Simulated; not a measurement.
# I4Tl2Ni2, a composed functional: a self-consistent calculation at fixed positions

Program: an electronic-structure code (development build), plane waves with its own PAW datasets. The cell is a known structure type with other elements put in, at an estimated volume. It was generated, and needn't be a real material.

## Input

Lengths are in Å, energies in eV and positions fractional. Keys for the starting density, mixing and convergence are left out.

```yaml
crystal:
  lattice:
    - [-4.048201, 4.048201, 3.718132]
    - [4.048201, -4.048201, 3.718132]
    - [4.048201, 4.048201, -3.718132]
  atoms:
    - { symbol: I, position: [0.682, 0.182, 0.864] }
    - { symbol: I, position: [0.182, 0.318, 0.5] }
    - { symbol: I, position: [0.318, 0.818, 0.136] }
    - { symbol: I, position: [0.818, 0.682, 0.5] }
    - { symbol: Tl, position: [0.25, 0.25, 0.0] }
    - { symbol: Tl, position: [0.75, 0.75, 0.0] }
    - { symbol: Ni, position: [0.25, 0.75, 0.5] }
    - { symbol: Ni, position: [0.75, 0.25, 0.5] }
kpoints:
  mp_grid: { grid: [4, 4, 3], shift: [0.5, 0.5, 0.0] }
magnetization:
  spin_polarized: false
scf:
  occupations: { method: fermi_dirac }
  lower_state_search: "off"
hamiltonian:
  pseudopotentials: { kind: paw }
  xc: { exchange: pbe, correlation: pbe }
basis:
  ecutwfc: 420
```

## Result

- Free energy: -64619.9901 eV per cell, -8077.4988 eV per atom (its zero depends on the PAW datasets)
- Energy extrapolated to zero smearing: -64619.7932 eV per cell
- Valence electrons: 130
- k-points at the start of the run: 16
- Spin: not polarised

Electrons near each atom are the smooth valence density's integral over a sphere (radii in Å: I 1.40, Tl 1.40, Ni 1.38). The spheres may overlap, only waves up to 11 Å⁻¹ are summed, and the values aren't ionic charges.

| Atom | Electrons |
|---|---|
| I 1 | 15.08 |
| I 2 | 15.08 |
| I 3 | 15.08 |
| I 4 | 15.08 |
| Tl 5 | 11.16 |
| Tl 6 | 11.16 |
| Ni 7 | 17.11 |
| Ni 8 | 17.11 |

Long-wave Fourier components of the smooth valence density, as its integral over the cell times exp(-iG·r), in electrons:

| h k l | d, Å | Re | Im |
|---|---|---|---|
| 0 0 1 | 5.725 | -21.7 | 0.00 |
| 1 -1 0 | 5.725 | -21.7 | 0.00 |
| 1 -1 1 | 4.048 | 15.4 | 0.00 |
| 1 -1 -1 | 4.048 | 15.4 | 0.00 |
| 1 1 -1 | 3.718 | 1.11 | 0.00 |
| 0 1 1 | 3.255 | 29.6 | 0.00 |
| 0 1 -2 | 3.255 | -29.6 | 0.00 |
| 1 0 -2 | 3.255 | 29.6 | 0.00 |
| 1 -2 0 | 3.255 | -29.6 | 0.00 |
| 1 -2 1 | 3.255 | 29.6 | 0.00 |
| 2 -1 0 | 3.255 | 29.6 | 0.00 |
| 2 -1 -1 | 3.255 | -29.6 | 0.00 |
| 1 0 1 | 3.255 | -29.6 | 0.00 |
| 0 2 -1 | 3.118 | 6.15 | 0.00 |

This state isn't known to be the ground state.
